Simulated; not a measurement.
# Lu2Cr2O8, r2SCAN: a self-consistent calculation at fixed positions

Program: an electronic-structure code (development build), plane waves with its own PAW datasets. The cell matches entry 1008142 of the Crystallography Open Database, at 1.028 times its volume per atom.

## Input

Lengths are in Å, energies in eV and positions fractional. Keys for the starting density, mixing and convergence are left out.

```yaml
crystal:
  lattice:
    - [-3.54573397, 3.54573397, 3.12844039]
    - [3.54573397, -3.54573397, 3.12844039]
    - [3.54573397, 3.54573397, -3.12844039]
  atoms:
    - { symbol: Lu, position: [0.0, 0.0, 0.0] }
    - { symbol: Lu, position: [0.75, 0.25, 0.5] }
    - { symbol: Cr, position: [0.5, 0.5, 0.0] }
    - { symbol: Cr, position: [0.25, 0.75, 0.5] }
    - { symbol: O, position: [0.514, 0.332, 0.182] }
    - { symbol: O, position: [0.082, 0.4, 0.318] }
    - { symbol: O, position: [0.15, 0.332, 0.818] }
    - { symbol: O, position: [0.082, 0.764, 0.682] }
    - { symbol: O, position: [0.236, 0.918, 0.318] }
    - { symbol: O, position: [0.668, 0.486, 0.818] }
    - { symbol: O, position: [0.6, 0.918, 0.682] }
    - { symbol: O, position: [0.668, 0.85, 0.182] }
kpoints:
  mp_grid: { grid: [4, 4, 4], shift: [0.5, 0.5, 0.5] }
magnetization:
  spin_polarized: false
scf:
  occupations: { method: fermi_dirac }
  lower_state_search: "off"
hamiltonian:
  pseudopotentials: { kind: paw }
  xc: r2scan
basis:
  ecutwfc: 500
```

## Result

- Free energy: -40813.3484 eV per cell, -3401.1124 eV per atom (its zero depends on the PAW datasets)
- Energy extrapolated to zero smearing: -40813.1948 eV per cell
- Valence electrons: 126
- k-points at the start of the run: 11
- Spin: not polarised

Electrons near each atom are the smooth valence density's integral over a sphere (radii in Å: Lu 1.40, Cr 1.40, O 0.95). The spheres may overlap, only waves up to 11 Å⁻¹ are summed, and the values aren't ionic charges.

| Atom | Electrons |
|---|---|
| Lu 1 | 22.78 |
| Lu 2 | 22.78 |
| Cr 3 | 16.60 |
| Cr 4 | 16.60 |
| O 5 | 5.78 |
| O 6 | 5.78 |
| O 7 | 5.78 |
| O 8 | 5.78 |
| O 9 | 5.78 |
| O 10 | 5.78 |
| O 11 | 5.78 |
| O 12 | 5.78 |

Long-wave Fourier components of the smooth valence density, as its integral over the cell times exp(-iG·r), in electrons:

| h k l | d, Å | Re | Im |
|---|---|---|---|
| 0 1 0 | 4.692 | 7.33 | -7.33 |
| 0 1 -1 | 4.692 | 7.33 | 7.33 |
| 1 0 0 | 4.692 | 7.33 | 7.33 |
| 1 0 -1 | 4.692 | 7.33 | -7.33 |
| 1 -1 1 | 3.546 | 64.1 | 0.00 |
| 1 -1 -1 | 3.546 | 64.1 | 0.00 |
| 0 1 1 | 2.829 | 0.74 | 0.74 |
| 0 1 -2 | 2.829 | 0.74 | -0.74 |
| 1 0 1 | 2.829 | 0.74 | -0.74 |
| 1 0 -2 | 2.829 | 0.74 | 0.74 |
| 1 -2 0 | 2.829 | 0.74 | -0.74 |
| 1 -2 1 | 2.829 | 0.74 | 0.74 |
| 2 -1 0 | 2.829 | 0.74 | -0.74 |
| 2 -1 -1 | 2.829 | 0.74 | 0.74 |

This state isn't known to be the ground state.
